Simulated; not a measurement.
# Cr3Al12, r2SCAN: a self-consistent calculation at fixed positions

Program: an electronic-structure code (development build), plane waves with its own PAW datasets. The cell is strained, with displaced atoms. It was generated, and needn't be a real material.

## Input

Lengths are in Å, energies in eV and positions fractional. Keys for the starting density, mixing and convergence are left out.

```yaml
crystal:
  lattice:
    - [5.331966, -0.159562, -0.072653]
    - [2.935348, -8.790458, 0.123286]
    - [1.020731, 0.063739, -4.9151]
  atoms:
    - { symbol: Cr, position: [0.259565, 0.302552, 0.180496] }
    - { symbol: Cr, position: [0.568516, 0.716956, 0.149349] }
    - { symbol: Al, position: [0.365306, 0.958527, 0.9658] }
    - { symbol: Cr, position: [0.781468, 0.996438, 0.817099] }
    - { symbol: Al, position: [0.62357, 0.979511, 0.377868] }
    - { symbol: Al, position: [0.767474, 0.210592, 0.136281] }
    - { symbol: Al, position: [0.997003, 0.746021, 0.082011] }
    - { symbol: Al, position: [0.481061, 0.261676, 0.657628] }
    - { symbol: Al, position: [0.719294, 0.746916, 0.657171] }
    - { symbol: Al, position: [0.953821, 0.146147, 0.566018] }
    - { symbol: Al, position: [0.084222, 0.865165, 0.540244] }
    - { symbol: Al, position: [0.851567, 0.442299, 0.445392] }
    - { symbol: Al, position: [0.264096, 0.526509, 0.488624] }
    - { symbol: Al, position: [0.992552, 0.435115, 0.918336] }
    - { symbol: Al, position: [0.506406, 0.485653, 0.890242] }
kpoints:
  mp_grid: { grid: [4, 2, 4], shift: [0.0, 0.0, 0.0] }
magnetization:
  spin_polarized: false
scf:
  occupations: { method: fermi_dirac }
  lower_state_search: "off"
hamiltonian:
  pseudopotentials: { kind: paw }
  xc: r2scan
basis:
  ecutwfc: 500
```

## Result

- Free energy: -16626.3237 eV per cell, -1108.4216 eV per atom (its zero depends on the PAW datasets)
- Energy extrapolated to zero smearing: -16626.2065 eV per cell
- Valence electrons: 78
- k-points at the start of the run: 20
- Spin: not polarised

Electrons near each atom are the smooth valence density's integral over a sphere (radii in Å: Cr 1.40, Al 1.40). The spheres may overlap, only waves up to 11 Å⁻¹ are summed, and the values aren't ionic charges.

| Atom | Electrons |
|---|---|
| Cr 1 | 13.73 |
| Cr 2 | 13.53 |
| Al 3 | 2.25 |
| Cr 4 | 14.23 |
| Al 5 | 2.33 |
| Al 6 | 2.31 |
| Al 7 | 2.23 |
| Al 8 | 2.52 |
| Al 9 | 2.43 |
| Al 10 | 2.66 |
| Al 11 | 2.94 |
| Al 12 | 2.51 |
| Al 13 | 2.27 |
| Al 14 | 2.61 |
| Al 15 | 2.42 |

Long-wave Fourier components of the smooth valence density, as its integral over the cell times exp(-iG·r), in electrons:

| h k l | d, Å | Re | Im |
|---|---|---|---|
| 0 1 0 | 8.694 | 5.05 | -0.03 |
| 1 1 0 | 5.074 | -10.8 | 6.50 |
| 0 0 1 | 4.898 | 14.5 | -7.28 |
| 1 0 0 | 4.890 | -7.75 | 7.37 |
| 0 2 0 | 4.347 | -6.71 | 5.36 |
| 0 1 -1 | 4.339 | 1.93 | -12.1 |
| 0 1 1 | 4.199 | 0.05 | 16.7 |
| 1 2 0 | 4.006 | 19.3 | 17.0 |
| 1 1 1 | 3.944 | -19.6 | 11.5 |
| 1 0 1 | 3.908 | -21.3 | 11.3 |
| 1 -1 0 | 3.746 | 17.6 | 21.6 |
| 1 2 1 | 3.341 | 6.87 | -5.00 |
| 0 2 -1 | 3.315 | -6.41 | -22.9 |
| 1 -1 1 | 3.277 | 8.02 | -0.72 |

This state isn't known to be the ground state.
